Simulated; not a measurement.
# NiCr, PBE: a self-consistent calculation at fixed positions

Program: an electronic-structure code (development build), plane waves with its own PAW datasets. The cell is a known structure type with other elements put in, at an estimated volume. It was generated, and needn't be a real material.

## Input

Lengths are in Å, energies in eV and positions fractional. Keys for the starting density, mixing and convergence are left out.

```yaml
crystal:
  lattice:
    - [2.61531183, 0.0, 0.0]
    - [-1.30765591, 2.26492648, 0.0]
    - [0.0, 0.0, 4.23680516]
  atoms:
    - { symbol: Ni, position: [0.333333333, 0.666666667, 0.25], spin: 1.63, spin_axis: [0.0, 0.0, 1.0] }
    - { symbol: Cr, position: [0.666666667, 0.333333333, 0.75], spin: 2.44, spin_axis: [0.81246, 0.0, 0.58301] }
kpoints:
  mp_grid: { grid: [8, 8, 4], shift: [0.0, 0.0, 0.0] }
magnetization:
  noncollinear: true
  spin_orbit: false
scf:
  occupations: { method: methfessel_paxton, width: 0.1183 }
hamiltonian:
  pseudopotentials: { kind: paw }
  xc: pbe
basis:
  ecutwfc: 420
```

## Result

The moments were held by a constraint that the input above leaves out: spin_locking {"lock_directions": true}.

- Free energy: -9217.0229 eV per cell, -4608.5114 eV per atom (its zero depends on the PAW datasets)
- Energy extrapolated to zero smearing: -9217.0224 eV per cell
- Valence electrons: 32
- k-points at the start of the run: 30
- Spin: spinor wavefunctions
- Total spin moment of the cell: about (0.2, 0.0, 0.3) μB

Electrons near each atom are the smooth valence density's integral over a sphere (radii in Å: Ni 1.38, Cr 1.40). The spheres may overlap, only waves up to 11 Å⁻¹ are summed, and the values aren't ionic charges. The spin moments are the program's own, under a smooth weight round each atom that overlaps its neighbours', so an atom can show some of a neighbour's spin and they needn't add up to the total.

| Atom | Electrons | Spin moment (x, y, z), μB |
|---|---|---|
| Ni 1 | 17.77 | 0.01, 0.00, 0.17 |
| Cr 2 | 13.60 | 0.18, 0.00, 0.13 |

Long-wave Fourier components of the smooth valence density, as its integral over the cell times exp(-iG·r), in electrons:

| h k l | d, Å | Re | Im |
|---|---|---|---|
| 0 0 1 | 4.237 | 0.00 | -4.22 |
| 0 1 0 | 2.265 | -9.43 | 3.53 |
| 1 0 0 | 2.265 | -9.43 | -3.53 |
| 1 -1 0 | 2.265 | -9.43 | 3.53 |
| 0 0 2 | 2.118 | -17.9 | 0.00 |
| 1 0 1 | 1.997 | -14.7 | 1.95 |
| 1 0 -1 | 1.997 | 14.7 | -1.95 |
| 1 -1 1 | 1.997 | 14.7 | 1.95 |
| 1 -1 -1 | 1.997 | -14.7 | -1.95 |
| 0 1 1 | 1.997 | 14.7 | 1.95 |
| 0 1 -1 | 1.997 | -14.7 | -1.95 |
| 0 1 2 | 1.547 | 6.42 | -2.93 |
| 0 1 -2 | 1.547 | 6.42 | -2.93 |
| 1 0 2 | 1.547 | 6.42 | 2.93 |
